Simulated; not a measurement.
# Ce2H2Ge2Co2, r2SCAN: a self-consistent calculation at fixed positions

Program: an electronic-structure code (development build), plane waves with its own PAW datasets. The cell is strained, with displaced atoms. It was generated, and needn't be a real material.

## Input

Lengths are in Å, energies in eV and positions fractional. Keys for the starting density, mixing and convergence are left out.

```yaml
crystal:
  lattice:
    - [4.038398, -0.059714, -0.052861]
    - [-0.059714, 4.269131, 0.069019]
    - [-0.101208, 0.132143, 7.666337]
  atoms:
    - { symbol: Ce, position: [0.265217, 0.222501, 0.643818], spin: 1.0 }
    - { symbol: Ce, position: [0.721266, 0.775265, 0.318752], spin: 1.0 }
    - { symbol: H, position: [0.228624, 0.785827, 0.511953], spin: 0.0 }
    - { symbol: H, position: [0.769085, 0.268546, 0.521605], spin: 0.0 }
    - { symbol: Ge, position: [0.272346, 0.212039, 0.160243], spin: 0.0 }
    - { symbol: Ge, position: [0.76935, 0.763555, 0.819862], spin: 0.0 }
    - { symbol: Co, position: [0.758991, 0.229528, 0.000174], spin: 3.0 }
    - { symbol: Co, position: [0.299585, 0.762863, 0.00941], spin: 3.0 }
kpoints:
  mp_grid: { grid: [5, 4, 3], shift: [0.0, 0.0, 0.5] }
magnetization:
  spin_polarized: true
scf:
  occupations: { method: gaussian, width: 0.0513 }
hamiltonian:
  pseudopotentials: { kind: paw }
  xc: r2scan
basis:
  ecutwfc: 500
```

## Result

- Free energy: -32084.0580 eV per cell, -4010.5073 eV per atom (its zero depends on the PAW datasets)
- Energy extrapolated to zero smearing: -32084.0540 eV per cell
- Valence electrons: 88
- k-points at the start of the run: 31
- Spin: collinear
- Total spin moment of the cell: about 1.9 μB

Electrons near each atom are the smooth valence density's integral over a sphere (radii in Å: Ce 1.40, H 0.66, Ge 1.40, Co 1.39). The spheres may overlap, only waves up to 11 Å⁻¹ are summed, and the values aren't ionic charges. The spin moments are the program's own, from other spheres that don't overlap.

| Atom | Electrons | Spin moment, μB |
|---|---|---|
| Ce 1 | 9.31 | 0.80 |
| Ce 2 | 9.31 | 0.86 |
| H 3 | 0.68 | 0.00 |
| H 4 | 0.69 | -0.01 |
| Ge 5 | 13.35 | -0.01 |
| Ge 6 | 13.12 | 0.00 |
| Co 7 | 16.68 | 1.42 |
| Co 8 | 16.71 | -1.43 |

Long-wave Fourier components of the smooth valence density, as its integral over the cell times exp(-iG·r), in electrons:

| h k l | d, Å | Re | Im |
|---|---|---|---|
| 0 0 1 | 7.661 | 32.5 | -1.23 |
| 0 1 0 | 4.266 | 9.27 | 0.36 |
| 1 0 0 | 4.036 | -5.47 | 0.62 |
| 0 0 2 | 3.831 | 12.0 | -4.96 |
| 0 1 1 | 3.780 | -3.91 | -1.22 |
| 0 1 -1 | 3.676 | 11.0 | 1.70 |
| 1 0 -1 | 3.609 | 6.27 | -2.53 |
| 1 0 1 | 3.534 | -12.6 | 3.95 |
| 1 -1 0 | 2.974 | 1.11 | 1.29 |
| 0 1 2 | 2.898 | -21.0 | -5.62 |
| 1 1 0 | 2.892 | -2.07 | -3.51 |
| 1 0 -2 | 2.815 | 21.2 | -5.23 |
| 1 -1 -1 | 2.812 | -17.5 | 2.12 |
| 0 1 -2 | 2.805 | 21.4 | -2.00 |

A later search on this cell and these settings reached a state 1.7 meV per atom lower, so the state above isn't the ground state. An open f shell has many self-consistent states, and a run often ends in a higher one.
